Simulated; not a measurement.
# Co4V2Ga2, r2SCAN: a self-consistent calculation at fixed positions

Program: an electronic-structure code (development build), plane waves with its own PAW datasets. The cell is strained, with displaced atoms. It was generated, and needn't be a real material.

## Input

Lengths are in Å, energies in eV and positions fractional. Keys for the starting density, mixing and convergence are left out.

```yaml
crystal:
  lattice:
    - [-2.862464, 0.033716, 2.966333]
    - [2.818867, 0.016868, 2.922736]
    - [-0.016849, 5.855321, 0.050584]
  atoms:
    - { symbol: Co, position: [0.012148, 0.515032, 0.245447] }
    - { symbol: Co, position: [0.507792, 0.007686, 0.75965] }
    - { symbol: Co, position: [0.008537, 0.482502, 0.756066] }
    - { symbol: Co, position: [0.523095, 0.955879, 0.236415] }
    - { symbol: V, position: [0.993591, 0.993643, 0.499458] }
    - { symbol: V, position: [0.497318, 0.514563, 0.995398] }
    - { symbol: Ga, position: [0.016981, 0.967012, 0.998445] }
    - { symbol: Ga, position: [0.518935, 0.449421, 0.498712] }
kpoints:
  mp_grid: { grid: [5, 5, 3], shift: [0.5, 0.5, 0.0] }
magnetization:
  spin_polarized: false
scf:
  occupations: { method: gaussian, width: 0.1615 }
  lower_state_search: "off"
hamiltonian:
  pseudopotentials: { kind: paw }
  xc: r2scan
basis:
  ecutwfc: 500
```

## Result

- Free energy: -33941.5519 eV per cell, -4242.6940 eV per atom (its zero depends on the PAW datasets)
- Energy extrapolated to zero smearing: -33941.4794 eV per cell
- Valence electrons: 120
- k-points at the start of the run: 38
- Spin: not polarised

Electrons near each atom are the smooth valence density's integral over a sphere (radii in Å: Co 1.39, V 1.40, Ga 1.40). The spheres may overlap, only waves up to 11 Å⁻¹ are summed, and the values aren't ionic charges.

| Atom | Electrons |
|---|---|
| Co 1 | 17.03 |
| Co 2 | 17.03 |
| Co 3 | 16.99 |
| Co 4 | 17.05 |
| V 5 | 12.34 |
| V 6 | 12.52 |
| Ga 7 | 12.63 |
| Ga 8 | 12.51 |

Long-wave Fourier components of the smooth valence density, as the integral over the cell of the density times exp(-iG·r), in electrons:

| h k l | d, Å | Re | Im |
|---|---|---|---|
| 0 0 1 | 5.855 | 3.32 | 0.33 |
| 1 0 0 | 4.119 | 0.11 | 1.29 |
| 0 1 0 | 4.058 | -0.08 | 3.22 |
| 1 0 1 | 3.395 | 1.19 | -2.84 |
| 0 1 1 | 3.347 | 8.74 | 6.16 |
| 1 0 -1 | 3.344 | -0.79 | -2.30 |
| 0 1 -1 | 3.323 | -5.20 | 5.30 |
| 1 1 0 | 2.944 | -15.6 | 3.75 |
| 0 0 2 | 2.927 | -15.4 | 0.47 |
| 1 -1 0 | 2.840 | -15.7 | 1.25 |
| 1 1 1 | 2.648 | -2.36 | -2.04 |
| 1 1 -1 | 2.612 | -2.34 | -1.99 |
| 1 -1 1 | 2.561 | 0.58 | 1.52 |
| 1 -1 -1 | 2.550 | -4.62 | 2.89 |

This state isn't known to be the ground state. Spin polarisation was switched off, and a magnetic state may lie much lower.
